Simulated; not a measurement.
# Br2H2Sr2, r2SCAN: a self-consistent calculation at fixed positions

Program: an electronic-structure code (development build), plane waves with its own PAW datasets. The cell is a known structure type with other elements put in, then strained and with its atoms displaced. It was generated, and needn't be a real material. It carries a charge of +1 e.

## Input

Lengths are in Å, energies in eV and positions fractional. Keys for the starting density, mixing and convergence are left out.

```yaml
crystal:
  lattice:
    - [4.005126, -0.067786, 0.021083]
    - [-0.067786, 3.996222, 0.034434]
    - [0.037499, 0.061244, 6.852566]
  atoms:
    - { symbol: Br, position: [0.272042, 0.228452, 0.643983], spin: 0.1667 }
    - { symbol: Br, position: [0.746055, 0.725255, 0.361772], spin: 0.1667 }
    - { symbol: H, position: [0.737559, 0.276239, 0.993667], spin: 0.1667 }
    - { symbol: H, position: [0.255747, 0.751925, 0.011518], spin: 0.1667 }
    - { symbol: Sr, position: [0.239817, 0.251657, 0.204664], spin: 0.1667 }
    - { symbol: Sr, position: [0.757692, 0.755598, 0.801668], spin: 0.1667 }
kpoints:
  mp_grid: { grid: [5, 5, 3], shift: [0.5, 0.0, 0.0] }
magnetization:
  spin_polarized: true
scf:
  occupations: { method: fermi_dirac, width: 0.0252 }
hamiltonian:
  pseudopotentials: { kind: paw }
  xc: r2scan
basis:
  ecutwfc: 500
total_charge: 1.0
```

## Result

- Free energy: -12742.9742 eV per cell, -2123.8290 eV per atom (its zero depends on the PAW datasets)
- Energy extrapolated to zero smearing: -12742.9709 eV per cell
- Valence electrons: 35
- k-points at the start of the run: 38
- Spin: collinear
- Total spin moment of the cell: about 1.0 μB

Electrons near each atom are the smooth valence density's integral over a sphere (radii in Å: Br 1.40, H 0.66, Sr 1.40). The spheres may overlap, only waves up to 11 Å⁻¹ are summed, and the values aren't ionic charges. The spin moments are the program's own, from other spheres that don't overlap.

| Atom | Electrons | Spin moment, μB |
|---|---|---|
| Br 1 | 6.13 | 0.15 |
| Br 2 | 6.12 | 0.15 |
| H 3 | 0.61 | 0.27 |
| H 4 | 0.61 | 0.27 |
| Sr 5 | 8.04 | 0.01 |
| Sr 6 | 8.04 | 0.01 |

Long-wave Fourier components of the smooth valence density, as the integral over the cell of the density times exp(-iG·r), in electrons:

| h k l | d, Å | Re | Im |
|---|---|---|---|
| 0 0 1 | 6.851 | -0.65 | 0.01 |
| 1 0 0 | 4.003 | -0.11 | 0.04 |
| 0 1 0 | 3.994 | -0.06 | 0.00 |
| 0 1 1 | 3.478 | -4.68 | 1.19 |
| 1 0 1 | 3.473 | -4.35 | -0.34 |
| 1 0 -1 | 3.440 | 5.21 | 0.49 |
| 0 0 2 | 3.426 | -8.68 | 0.35 |
| 0 1 -1 | 3.424 | 4.58 | -0.93 |
| 1 -1 0 | 2.877 | 12.6 | -0.96 |
| 1 1 0 | 2.780 | -11.9 | -0.41 |
| 1 -1 -1 | 2.657 | -2.25 | 0.49 |
| 1 -1 1 | 2.648 | -1.05 | 0.45 |
| 0 1 2 | 2.623 | -8.67 | -0.19 |
| 1 0 2 | 2.617 | -9.10 | 0.54 |

This state isn't known to be the ground state.
